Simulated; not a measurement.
# Ta2Sr4, a composed functional: a self-consistent calculation at fixed positions

Program: an electronic-structure code (development build), plane waves with its own PAW datasets. The cell is a known structure type with other elements put in, at an estimated volume. It was generated, and needn't be a real material.

## Input

Lengths are in Å, energies in eV and positions fractional. Keys for the starting density, mixing and convergence are left out.

```yaml
crystal:
  lattice:
    - [0.0, 0.0, 5.813059]
    - [3.790012, -3.790012, 2.906529]
    - [3.790012, 3.790012, -2.906529]
  atoms:
    - { symbol: Ta, position: [0.25, 0.0, 0.0] }
    - { symbol: Ta, position: [0.75, 0.0, 0.0] }
    - { symbol: Sr, position: [0.658, 0.5, 0.816] }
    - { symbol: Sr, position: [0.158, 0.184, 0.5] }
    - { symbol: Sr, position: [0.342, 0.5, 0.184] }
    - { symbol: Sr, position: [0.842, 0.816, 0.5] }
kpoints:
  mp_grid: { grid: [3, 2, 2], shift: [0, 0, 0] }
magnetization:
  spin_polarized: false
scf:
  occupations: { method: fermi_dirac }
hamiltonian:
  pseudopotentials: { kind: paw }
  xc:
    exchange: pbe
    correlation: pbe
    exx: { coeff: 0.283, omega: 0.269 }
basis:
  ecutwfc: 420
```

## Result

The hybrid ran on the mesh above. Its free energy and density were then corrected to a 4×4×4 mesh, by adding the change that a PBE run showed between the two meshes.

- Free energy: -34046.1670 eV per cell, -5674.3612 eV per atom (its zero depends on the PAW datasets)
- Valence electrons: 66
- k-points at the start of the run: 6
- Spin: not polarised

Electrons near each atom are the smooth valence density's integral over a sphere (radii in Å: Ta 1.40, Sr 1.40). The spheres may overlap, only waves up to 11 Å⁻¹ are summed, and the values aren't ionic charges.

| Atom | Electrons |
|---|---|
| Ta 1 | 11.16 |
| Ta 2 | 11.16 |
| Sr 3 | 8.21 |
| Sr 4 | 8.21 |
| Sr 5 | 8.21 |
| Sr 6 | 8.21 |

Long-wave Fourier components of the smooth valence density, as its integral over the cell times exp(-iG·r), in electrons:

| h k l | d, Å | Re | Im |
|---|---|---|---|
| 0 0 1 | 5.360 | 11.9 | 0.00 |
| 0 1 0 | 5.360 | 11.9 | 0.00 |
| 0 1 1 | 3.790 | 6.86 | 0.00 |
| 0 1 -1 | 3.790 | 6.86 | 0.00 |
| 1 1 1 | 2.928 | 13.7 | 0.00 |
| 1 -1 -1 | 2.928 | -13.7 | 0.00 |
| 1 0 1 | 2.928 | -13.7 | 0.00 |
| 1 0 -2 | 2.928 | 13.7 | 0.00 |
| 1 2 0 | 2.928 | -13.7 | 0.00 |
| 1 -1 0 | 2.928 | 13.7 | 0.00 |
| 1 1 -2 | 2.928 | -13.7 | 0.00 |
| 1 2 -1 | 2.928 | 13.7 | 0.00 |
| 2 1 -1 | 2.906 | 5.65 | 0.00 |
| 0 0 2 | 2.680 | 13.5 | 0.00 |

This state isn't known to be the ground state.
